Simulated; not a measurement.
# Hg2Cu4Cl6, r2SCAN: a self-consistent calculation at fixed positions

Program: an electronic-structure code (development build), plane waves with its own PAW datasets. The cell is a known structure type with other elements put in, then strained and with its atoms displaced. It was generated, and needn't be a real material.

## Input

Lengths are in Å, energies in eV and positions fractional. Keys for the starting density, mixing and convergence are left out.

```yaml
crystal:
  lattice:
    - [4.593062, 5.843116, -0.010308]
    - [4.546745, -5.806107, 0.102219]
    - [-0.054135, 0.05296, -5.433297]
  atoms:
    - { symbol: Hg, position: [0.683232, 0.310276, 0.758889] }
    - { symbol: Hg, position: [0.312943, 0.688669, 0.250045] }
    - { symbol: Cu, position: [0.840888, 0.842434, 0.00119] }
    - { symbol: Cu, position: [0.162078, 0.154998, 0.504205] }
    - { symbol: Cu, position: [0.170571, 0.157326, 0.00344] }
    - { symbol: Cu, position: [0.84044, 0.837184, 0.49356] }
    - { symbol: Cl, position: [0.104814, 0.887425, 0.738207] }
    - { symbol: Cl, position: [0.902845, 0.120819, 0.264241] }
    - { symbol: Cl, position: [0.602571, 0.832246, 0.746601] }
    - { symbol: Cl, position: [0.397919, 0.161841, 0.255756] }
    - { symbol: Cl, position: [0.829272, 0.59498, 0.243255] }
    - { symbol: Cl, position: [0.169934, 0.400649, 0.759149] }
kpoints:
  mp_grid: { grid: [3, 3, 4], shift: [0.5, 0.5, 0.0] }
magnetization:
  spin_polarized: false
scf:
  occupations: { method: fermi_dirac }
  lower_state_search: "off"
hamiltonian:
  pseudopotentials: { kind: paw }
  xc: r2scan
basis:
  ecutwfc: 500
```

## Result

- Free energy: -60687.2466 eV per cell, -5057.2705 eV per atom (its zero depends on the PAW datasets)
- Energy extrapolated to zero smearing: -60687.0496 eV per cell
- Valence electrons: 158
- k-points at the start of the run: 19
- Spin: not polarised

Electrons near each atom are the smooth valence density's integral over a sphere (radii in Å: Hg 1.40, Cu 1.40, Cl 1.28). The spheres may overlap, only waves up to 11 Å⁻¹ are summed, and the values aren't ionic charges.

| Atom | Electrons |
|---|---|
| Hg 1 | 18.42 |
| Hg 2 | 18.42 |
| Cu 3 | 18.60 |
| Cu 4 | 18.77 |
| Cu 5 | 18.68 |
| Cu 6 | 18.71 |
| Cl 7 | 6.32 |
| Cl 8 | 6.31 |
| Cl 9 | 6.26 |
| Cl 10 | 6.29 |
| Cl 11 | 6.26 |
| Cl 12 | 6.25 |

Long-wave Fourier components of the smooth valence density, as its integral over the cell times exp(-iG·r), in electrons:

| h k l | d, Å | Re | Im |
|---|---|---|---|
| 1 0 0 | 7.219 | 28.8 | -1.19 |
| 0 1 0 | 7.161 | 30.7 | 0.19 |
| 1 -1 0 | 5.824 | 50.0 | -2.64 |
| 0 0 1 | 5.432 | 0.28 | -0.76 |
| 1 1 0 | 4.569 | -5.31 | -0.06 |
| 0 1 -1 | 4.387 | -21.7 | -0.99 |
| 1 0 -1 | 4.348 | 18.2 | 1.12 |
| 1 0 1 | 4.332 | -20.7 | -0.53 |
| 0 1 1 | 4.271 | 19.1 | -1.32 |
| 1 -1 1 | 4.011 | 11.0 | -0.85 |
| 1 -1 -1 | 3.934 | -12.4 | -0.49 |
| 2 0 0 | 3.609 | -47.8 | 0.66 |
| 2 -1 0 | 3.584 | 55.8 | -1.03 |
| 0 2 0 | 3.580 | -46.0 | -0.91 |

This state isn't known to be the ground state.
